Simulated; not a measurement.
# N2Ta5Na, r2SCAN: a self-consistent calculation at fixed positions

Program: an electronic-structure code (development build), plane waves with its own PAW datasets. The cell is a known structure type with other elements put in, at an estimated volume. It was generated, and needn't be a real material.

## Input

Lengths are in Å, energies in eV and positions fractional. Keys for the starting density, mixing and convergence are left out.

```yaml
crystal:
  lattice:
    - [4.22669, 0.0, 0.0]
    - [0.0, 4.22669, 0.0]
    - [0.0, 0.0, 5.867264]
  atoms:
    - { symbol: "N", position: [0.5, 0.5, 0.0] }
    - { symbol: Ta, position: [0.5, 0.0, 0.25] }
    - { symbol: Ta, position: [0.0, 0.5, 0.25] }
    - { symbol: Ta, position: [0.5, 0.0, 0.75] }
    - { symbol: Ta, position: [0.0, 0.5, 0.75] }
    - { symbol: "N", position: [0.0, 0.0, 0.5] }
    - { symbol: Ta, position: [0.0, 0.0, 0.0] }
    - { symbol: Na, position: [0.5, 0.5, 0.5] }
kpoints:
  mp_grid: { grid: [4, 4, 3], shift: [0.0, 0.0, 0.0] }
magnetization:
  spin_polarized: false
scf:
  occupations: { method: fermi_dirac }
  lower_state_search: "off"
hamiltonian:
  pseudopotentials: { kind: paw }
  xc: r2scan
basis:
  ecutwfc: 500
```

## Result

- Free energy: -51966.5146 eV per cell, -6495.8143 eV per atom (its zero depends on the PAW datasets)
- Energy extrapolated to zero smearing: -51966.4342 eV per cell
- Valence electrons: 84
- k-points at the start of the run: 12
- Spin: not polarised

Electrons near each atom are the smooth valence density's integral over a sphere (radii in Å: N 1.02, Ta 1.40, Na 1.40). The spheres may overlap, only waves up to 11 Å⁻¹ are summed, and the values aren't ionic charges.

| Atom | Electrons |
|---|---|
| N 1 | 4.59 |
| Ta 2 | 11.55 |
| Ta 3 | 11.55 |
| Ta 4 | 11.55 |
| Ta 5 | 11.55 |
| N 6 | 4.60 |
| Ta 7 | 12.34 |
| Na 8 | 9.40 |

Long-wave Fourier components of the smooth valence density, as its integral over the cell times exp(-iG·r), in electrons:

| h k l | d, Å | Re | Im |
|---|---|---|---|
| 0 0 1 | 5.867 | 2.74 | 0.00 |
| 0 1 0 | 4.227 | 1.72 | 0.00 |
| 1 0 0 | 4.227 | 1.72 | 0.00 |
| 0 1 1 | 3.429 | 7.43 | 0.00 |
| 0 1 -1 | 3.429 | 7.43 | 0.00 |
| 1 0 1 | 3.429 | 7.43 | 0.00 |
| 1 0 -1 | 3.429 | 7.43 | 0.00 |
| 1 1 0 | 2.989 | -6.42 | 0.00 |
| 1 -1 0 | 2.989 | -6.42 | 0.00 |
| 0 0 2 | 2.934 | -6.17 | 0.00 |
| 1 1 1 | 2.663 | -0.52 | 0.00 |
| 1 1 -1 | 2.663 | -0.52 | 0.00 |
| 1 -1 1 | 2.663 | -0.52 | 0.00 |
| 1 -1 -1 | 2.663 | -0.52 | 0.00 |

This state isn't known to be the ground state.
